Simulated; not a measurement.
# Se2Tl3NaO6, r2SCAN: a self-consistent calculation at fixed positions

Program: an electronic-structure code (development build), plane waves with its own PAW datasets. The cell is a known structure type with other elements put in, then strained and with its atoms displaced. It was generated, and needn't be a real material.

## Input

Lengths are in Å, energies in eV and positions fractional. Keys for the starting density, mixing and convergence are left out.

```yaml
crystal:
  lattice:
    - [2.920852, 5.014766, -0.008204]
    - [-2.937179, 5.024193, 0.045977]
    - [-0.068315, 0.027497, 7.417062]
  atoms:
    - { symbol: Se, position: [0.356563, 0.31462, 0.187713] }
    - { symbol: Se, position: [0.644953, 0.691419, 0.809959] }
    - { symbol: Tl, position: [0.334308, 0.305729, 0.609858] }
    - { symbol: Tl, position: [0.648723, 0.688323, 0.395086] }
    - { symbol: Na, position: [0.012798, 0.97352, 0.505482] }
    - { symbol: O, position: [0.181533, 0.173723, 0.28021] }
    - { symbol: O, position: [0.637513, 0.192377, 0.288296] }
    - { symbol: O, position: [0.211306, 0.593543, 0.28122] }
    - { symbol: O, position: [0.403626, 0.796944, 0.715431] }
    - { symbol: O, position: [0.776934, 0.822063, 0.702101] }
    - { symbol: O, position: [0.803355, 0.381366, 0.722886] }
    - { symbol: Tl, position: [0.018185, 0.001021, 0.99356] }
kpoints:
  mp_grid: { grid: [4, 4, 3], shift: [0.0, 0.5, 0.0] }
magnetization:
  spin_polarized: false
scf:
  occupations: { method: methfessel_paxton, width: 0.046 }
  lower_state_search: "off"
hamiltonian:
  pseudopotentials: { kind: paw }
  xc: r2scan
basis:
  ecutwfc: 500
```

## Result

- Free energy: -50224.9885 eV per cell, -4185.4157 eV per atom (its zero depends on the PAW datasets)
- Energy extrapolated to zero smearing: -50224.9885 eV per cell
- Valence electrons: 116
- k-points at the start of the run: 24
- Spin: not polarised

Electrons near each atom are the smooth valence density's integral over a sphere (radii in Å: Se 1.40, Tl 1.40, Na 1.40, O 0.95). The spheres may overlap, only waves up to 11 Å⁻¹ are summed, and the values aren't ionic charges.

| Atom | Electrons |
|---|---|
| Se 1 | 17.66 |
| Se 2 | 19.09 |
| Tl 3 | 11.19 |
| Tl 4 | 11.20 |
| Na 5 | 8.23 |
| O 6 | 5.73 |
| O 7 | 5.88 |
| O 8 | 5.90 |
| O 9 | 6.35 |
| O 10 | 6.02 |
| O 11 | 5.76 |
| Tl 12 | 11.15 |

Long-wave Fourier components of the smooth valence density, as its integral over the cell times exp(-iG·r), in electrons:

| h k l | d, Å | Re | Im |
|---|---|---|---|
| 0 0 1 | 7.416 | -11.3 | 0.98 |
| 0 1 0 | 5.066 | 0.20 | 0.78 |
| 1 0 0 | 5.052 | -11.5 | -0.86 |
| 1 1 0 | 5.019 | -6.63 | -2.51 |
| 0 1 1 | 4.222 | -20.3 | -0.72 |
| 1 0 -1 | 4.199 | 25.7 | -0.41 |
| 1 1 1 | 4.171 | 28.2 | -3.14 |
| 1 0 1 | 4.152 | -17.4 | -1.74 |
| 0 1 -1 | 4.145 | 26.1 | -2.88 |
| 1 1 -1 | 4.143 | -17.5 | 1.11 |
| 0 0 2 | 3.708 | -25.3 | -0.71 |
| 0 1 2 | 3.021 | -2.38 | 1.61 |
| 1 0 -2 | 3.007 | 40.9 | -1.97 |
| 1 1 2 | 2.993 | 38.6 | 3.03 |

This state isn't known to be the ground state.
